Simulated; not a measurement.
# NbPt3, a composed functional: a self-consistent calculation at fixed positions

Program: an electronic-structure code (development build), plane waves with its own PAW datasets. The cell is a known structure type with other elements put in, at an estimated volume. It was generated, and needn't be a real material.

## Input

Lengths are in Å, energies in eV and positions fractional. Keys for the starting density, mixing and convergence are left out.

```yaml
crystal:
  lattice:
    - [0.0, 3.985107, 0.0]
    - [3.985107, 0.0, 0.0]
    - [1.992554, 1.992554, -4.098379]
  atoms:
    - { symbol: Nb, position: [0.0, 0.0, 0.0] }
    - { symbol: Pt, position: [0.75, 0.25, 0.5] }
    - { symbol: Pt, position: [0.25, 0.75, 0.5] }
    - { symbol: Pt, position: [0.5, 0.5, 0.0] }
kpoints:
  mp_grid: { grid: [5, 5, 5], shift: [0.0, 0.0, 0.5] }
magnetization:
  spin_polarized: false
scf:
  occupations: { method: gaussian, width: 0.0744 }
  lower_state_search: "off"
hamiltonian:
  pseudopotentials: { kind: paw }
  xc: { exchange: r2scan, correlation: pbesol }
basis:
  ecutwfc: 500
```

## Result

- Free energy: -42224.5124 eV per cell, -10556.1281 eV per atom (its zero depends on the PAW datasets)
- Energy extrapolated to zero smearing: -42224.5080 eV per cell
- Valence electrons: 67
- k-points at the start of the run: 18
- Spin: not polarised

Electrons near each atom are the smooth valence density's integral over a sphere (radii in Å: Nb 1.40, Pt 1.40). The spheres may overlap, only waves up to 11 Å⁻¹ are summed, and the values aren't ionic charges.

| Atom | Electrons |
|---|---|
| Nb 1 | 11.19 |
| Pt 2 | 17.10 |
| Pt 3 | 17.10 |
| Pt 4 | 17.14 |

Long-wave Fourier components of the smooth valence density, as the integral over the cell of the density times exp(-iG·r), in electrons:

| h k l | d, Å | Re | Im |
|---|---|---|---|
| 0 0 1 | 4.098 | -4.74 | 0.00 |
| 0 1 0 | 3.584 | -4.59 | 0.00 |
| 0 1 1 | 3.584 | -4.59 | 0.00 |
| 1 0 0 | 3.584 | -4.59 | 0.00 |
| 1 0 1 | 3.584 | -4.59 | 0.00 |
| 1 1 1 | 2.818 | -4.03 | 0.00 |
| 1 -1 0 | 2.818 | -4.03 | 0.00 |
| 1 -1 1 | 2.322 | 29.0 | 0.00 |
| 1 -1 -1 | 2.322 | 29.0 | 0.00 |
| 1 1 0 | 2.322 | 29.0 | 0.00 |
| 1 1 2 | 2.322 | 29.0 | 0.00 |
| 0 1 2 | 2.253 | -3.26 | 0.00 |
| 0 1 -1 | 2.253 | -3.26 | 0.00 |
| 1 0 2 | 2.253 | -3.26 | 0.00 |

This state isn't known to be the ground state.
